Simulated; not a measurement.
# Sn2Lu2Pd4, PBE with spin-orbit coupling: a self-consistent calculation at fixed positions

Program: an electronic-structure code (development build), plane waves with its own PAW datasets. The cell matches entry 1522423 of the Crystallography Open Database, at 1.029 times its volume per atom.

## Input

Lengths are in Å, energies in eV and positions fractional. Keys for the starting density, mixing and convergence are left out.

```yaml
crystal:
  lattice:
    - [3.35433, 3.35433, 6.70866]
    - [-3.35433, 3.35433, 0.0]
    - [3.35433, 3.35433, 0.0]
  atoms:
    - { symbol: Sn, position: [0.0, 0.5, 0.5] }
    - { symbol: Sn, position: [0.5, 0.0, 0.5] }
    - { symbol: Lu, position: [0.0, 0.0, 0.0] }
    - { symbol: Lu, position: [0.5, 0.5, 0.0] }
    - { symbol: Pd, position: [0.25, 0.0, 0.25], spin: 1, spin_axis: [0.70711, 0.70711, 0.0] }
    - { symbol: Pd, position: [0.75, 0.5, 0.25], spin: 1, spin_axis: [0.70711, 0.70711, 0.0] }
    - { symbol: Pd, position: [0.25, 0.5, 0.75], spin: 1, spin_axis: [0.70711, 0.70711, 0.0] }
    - { symbol: Pd, position: [0.75, 0.0, 0.75], spin: 1, spin_axis: [0.70711, 0.70711, 0.0] }
kpoints:
  mp_grid: { grid: [3, 4, 5], shift: [0.0, 0.5, 0.5] }
magnetization:
  noncollinear: true
  spin_orbit: true
scf:
  occupations: { method: fermi_dirac, width: 0.0437 }
hamiltonian:
  pseudopotentials: { kind: paw_fr }
  xc: pbe
basis:
  ecutwfc: 420
```

## Result

- Free energy: -69458.3735 eV per cell, -8682.2967 eV per atom (its zero depends on the PAW datasets)
- Energy extrapolated to zero smearing: -69458.3635 eV per cell
- Valence electrons: 150
- k-points at the start of the run: 16
- Spin: spinor wavefunctions, with every site's spin moment under 0.01 μB

Electrons near each atom are the smooth valence density's integral over a sphere (radii in Å: Sn 1.40, Lu 1.40, Pd 1.40). The spheres may overlap, only waves up to 11 Å⁻¹ are summed, and the values aren't ionic charges.

| Atom | Electrons |
|---|---|
| Sn 1 | 12.30 |
| Sn 2 | 12.30 |
| Lu 3 | 22.94 |
| Lu 4 | 22.94 |
| Pd 5 | 17.34 |
| Pd 6 | 17.34 |
| Pd 7 | 17.34 |
| Pd 8 | 17.34 |

Long-wave Fourier components of the smooth valence density, as its integral over the cell times exp(-iG·r), in electrons:

| h k l | d, Å | Re | Im |
|---|---|---|---|
| 0 0 1 | 3.873 | 19.3 | 0.00 |
| 1 1 0 | 3.873 | 19.3 | 0.00 |
| 1 -1 0 | 3.873 | 19.3 | 0.00 |
| 2 0 1 | 3.873 | 19.3 | 0.00 |
| 1 1 1 | 3.354 | 3.68 | 0.00 |
| 2 0 0 | 3.354 | 3.67 | 0.00 |
| 1 -1 1 | 3.354 | 3.68 | 0.00 |
| 0 2 0 | 2.372 | 79.1 | 0.00 |
| 1 -1 -1 | 2.372 | 79.1 | 0.00 |
| 3 1 1 | 2.372 | 79.1 | 0.00 |
| 1 1 -1 | 2.372 | 79.1 | 0.00 |
| 2 0 2 | 2.372 | 79.1 | 0.00 |
| 3 -1 1 | 2.372 | 79.1 | 0.00 |
| 4 0 1 | 2.023 | 14.8 | 0.00 |

This state isn't known to be the ground state.
